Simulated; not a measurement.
# F23ClMo4Cs4, a composed functional: a self-consistent calculation at fixed positions

Program: an electronic-structure code (development build), plane waves with its own PAW datasets. The cell is a crystal's, with a point defect. It was generated, and needn't be a real material.

## Input

Lengths are in Å, energies in eV and positions fractional. Keys for the starting density, mixing and convergence are left out.

```yaml
crystal:
  lattice:
    - [0.006539, 8.975596, 2.519534]
    - [-4.014149, -2.399234, 5.548755]
    - [7.701673, -4.522204, 2.653458]
  atoms:
    - { symbol: F, position: [0.001199, 0.075064, 0.188123] }
    - { symbol: F, position: [0.487732, 0.132468, 0.691443] }
    - { symbol: F, position: [0.256913, 0.566638, 0.945374] }
    - { symbol: F, position: [0.7533, 0.606706, 0.451326] }
    - { symbol: F, position: [0.451587, 0.55134, 0.832605] }
    - { symbol: F, position: [0.230545, 0.046996, 0.070432] }
    - { symbol: F, position: [0.987026, 0.560446, 0.311662] }
    - { symbol: F, position: [0.741351, 0.100352, 0.59839] }
    - { symbol: F, position: [0.225223, 0.760869, 0.669287] }
    - { symbol: F, position: [0.727459, 0.760408, 0.167838] }
    - { symbol: F, position: [0.489273, 0.255699, 0.444434] }
    - { symbol: F, position: [0.988164, 0.253563, 0.968484] }
    - { symbol: F, position: [0.234999, 0.388083, 0.571544] }
    - { symbol: F, position: [0.74747, 0.414037, 0.051634] }
    - { symbol: F, position: [0.476266, 0.91544, 0.305929] }
    - { symbol: F, position: [0.006711, 0.911331, 0.829684] }
    - { symbol: F, position: [0.263575, 0.9196, 0.411165] }
    - { symbol: F, position: [0.037004, 0.435904, 0.656442] }
    - { symbol: Cl, position: [0.760804, 0.919784, 0.890764] }
    - { symbol: F, position: [0.524312, 0.448523, 0.150625] }
    - { symbol: F, position: [0.037643, 0.778292, 0.079643] }
    - { symbol: F, position: [0.542606, 0.74303, 0.585667] }
    - { symbol: F, position: [0.268017, 0.282706, 0.822315] }
    - { symbol: F, position: [0.735656, 0.275671, 0.295593] }
    - { symbol: Mo, position: [0.003112, 0.988287, 0.020281] }
    - { symbol: Mo, position: [0.507752, 0.013381, 0.510643] }
    - { symbol: Mo, position: [0.231684, 0.514691, 0.745825] }
    - { symbol: Mo, position: [0.752368, 0.489591, 0.235171] }
    - { symbol: Cs, position: [0.242384, 0.49233, 0.248629] }
    - { symbol: Cs, position: [0.006486, 0.027047, 0.486421] }
    - { symbol: Cs, position: [0.754889, 0.474705, 0.750905] }
    - { symbol: Cs, position: [0.495792, 0.054472, 0.033365] }
kpoints:
  mp_grid: { grid: [2, 3, 2], shift: [0.0, 0.0, 0.5] }
magnetization:
  spin_polarized: false
scf:
  occupations: { method: fermi_dirac, width: 0.0978 }
  lower_state_search: "off"
hamiltonian:
  pseudopotentials: { kind: paw }
  xc: { exchange: { pbe: 0.76, rpw86: 0.24 }, correlation: vwn5 }
basis:
  ecutwfc: 420
```

## Result

- Free energy: -63006.2194 eV per cell, -1968.9444 eV per atom (its zero depends on the PAW datasets)
- Energy extrapolated to zero smearing: -63005.7758 eV per cell
- Valence electrons: 260
- k-points at the start of the run: 6
- Spin: not polarised

Electrons near each atom are the smooth valence density's integral over a sphere (radii in Å: F 0.96, Cl 1.28, Mo 1.40, Cs 1.40). The spheres may overlap, only waves up to 11 Å⁻¹ are summed, and the values aren't ionic charges.

| Atom | Electrons |
|---|---|
| F 1 | 6.94 |
| F 2 | 6.71 |
| F 3 | 6.79 |
| F 4 | 6.66 |
| F 5 | 6.75 |
| F 6 | 6.73 |
| F 7 | 6.70 |
| F 8 | 6.69 |
| F 9 | 6.69 |
| F 10 | 6.67 |
| F 11 | 6.72 |
| F 12 | 6.72 |
| F 13 | 6.79 |
| F 14 | 6.83 |
| F 15 | 6.73 |
| F 16 | 6.78 |
| F 17 | 6.68 |
| F 18 | 6.89 |
| Cl 19 | 6.46 |
| F 20 | 6.72 |
| F 21 | 6.89 |
| F 22 | 6.65 |
| F 23 | 6.75 |
| F 24 | 6.86 |
| Mo 25 | 14.99 |
| Mo 26 | 12.93 |
| Mo 27 | 14.58 |
| Mo 28 | 13.87 |
| Cs 29 | 6.71 |
| Cs 30 | 6.70 |
| Cs 31 | 6.71 |
| Cs 32 | 6.73 |

Long-wave Fourier components of the smooth valence density, as its integral over the cell times exp(-iG·r), in electrons:

| h k l | d, Å | Re | Im |
|---|---|---|---|
| 0 0 1 | 8.503 | 4.22 | -2.15 |
| 1 0 0 | 8.481 | 1.69 | -4.01 |
| 1 0 -1 | 7.767 | 0.20 | 2.31 |
| 0 1 0 | 7.146 | -3.74 | -6.38 |
| 1 -1 0 | 5.939 | -0.70 | -7.19 |
| 0 1 -1 | 5.872 | -3.39 | 5.62 |
| 1 -1 -1 | 5.312 | 72.9 | -3.36 |
| 1 1 -1 | 5.207 | 62.5 | 3.26 |
| 0 1 1 | 5.141 | 1.26 | -4.01 |
| 1 1 0 | 5.088 | 4.34 | 3.97 |
| 1 0 1 | 5.070 | 59.9 | -3.36 |
| 1 0 -2 | 4.617 | -4.62 | -0.64 |
| 2 0 -1 | 4.606 | 1.16 | 9.18 |
| 1 -1 1 | 4.521 | -1.17 | -1.08 |

This state isn't known to be the ground state.
